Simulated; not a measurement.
# Ag2Sc2C4, revPBE: a self-consistent calculation at fixed positions

Program: an electronic-structure code (development build), plane waves with its own PAW datasets. The cell is a known structure type with other elements put in, at an estimated volume. It was generated, and needn't be a real material.

## Input

Lengths are in Å, energies in eV and positions fractional. Keys for the starting density, mixing and convergence are left out.

```yaml
crystal:
  lattice:
    - [1.63337, 2.829078, 0.0]
    - [-1.63337, 2.829078, 0.0]
    - [0.0, 0.0, 12.515559]
  atoms:
    - { symbol: Ag, position: [0.3333, 0.3334, 0.25] }
    - { symbol: Ag, position: [0.6666, 0.6667, 0.75] }
    - { symbol: Sc, position: [0.0, 0.0, 0.0] }
    - { symbol: Sc, position: [0.0, 0.0, 0.5] }
    - { symbol: C, position: [0.3333, 0.3334, 0.0818] }
    - { symbol: C, position: [0.6666, 0.6667, 0.5818] }
    - { symbol: C, position: [0.3333, 0.3334, 0.4182] }
    - { symbol: C, position: [0.6667, 0.6667, 0.9182] }
kpoints:
  mp_grid: { grid: [6, 6, 2], shift: [0.0, 0.0, 0.0] }
magnetization:
  spin_polarized: false
scf:
  occupations: { method: fermi_dirac, width: 0.1327 }
  lower_state_search: "off"
hamiltonian:
  pseudopotentials: { kind: paw }
  xc: revpbe
basis:
  ecutwfc: 420
```

## Result

- Free energy: -20466.7940 eV per cell, -2558.3493 eV per atom (its zero depends on the PAW datasets)
- Energy extrapolated to zero smearing: -20466.6769 eV per cell
- Valence electrons: 76
- k-points at the start of the run: 40
- Spin: not polarised

Electrons near each atom are the smooth valence density's integral over a sphere (radii in Å: Ag 1.40, Sc 1.40, C 1.06). The spheres may overlap, only waves up to 11 Å⁻¹ are summed, and the values aren't ionic charges.

| Atom | Electrons |
|---|---|
| Ag 1 | 18.09 |
| Ag 2 | 18.09 |
| Sc 3 | 10.41 |
| Sc 4 | 10.41 |
| C 5 | 3.61 |
| C 6 | 3.61 |
| C 7 | 3.61 |
| C 8 | 3.61 |

Long-wave Fourier components of the smooth valence density, as its integral over the cell times exp(-iG·r), in electrons:

| h k l | d, Å | Re | Im |
|---|---|---|---|
| 0 0 2 | 6.258 | -7.83 | 0.00 |
| 0 0 4 | 3.129 | 34.7 | 0.00 |
| 0 1 0 | 2.829 | -4.31 | 0.01 |
| 1 0 0 | 2.829 | -4.31 | 0.00 |
| 1 1 0 | 2.829 | -4.31 | 0.00 |
| 0 1 1 | 2.760 | -24.0 | 0.01 |
| 0 1 -1 | 2.760 | 24.0 | -0.01 |
| 1 0 1 | 2.760 | -23.9 | -0.01 |
| 1 0 -1 | 2.760 | 24.0 | 0.01 |
| 1 1 1 | 2.760 | 24.0 | 0.00 |
| 1 1 -1 | 2.760 | -24.0 | 0.00 |
| 0 1 2 | 2.578 | 20.2 | 0.00 |
| 0 1 -2 | 2.578 | 20.2 | 0.00 |
| 1 0 2 | 2.578 | 20.2 | 0.00 |

This state isn't known to be the ground state.
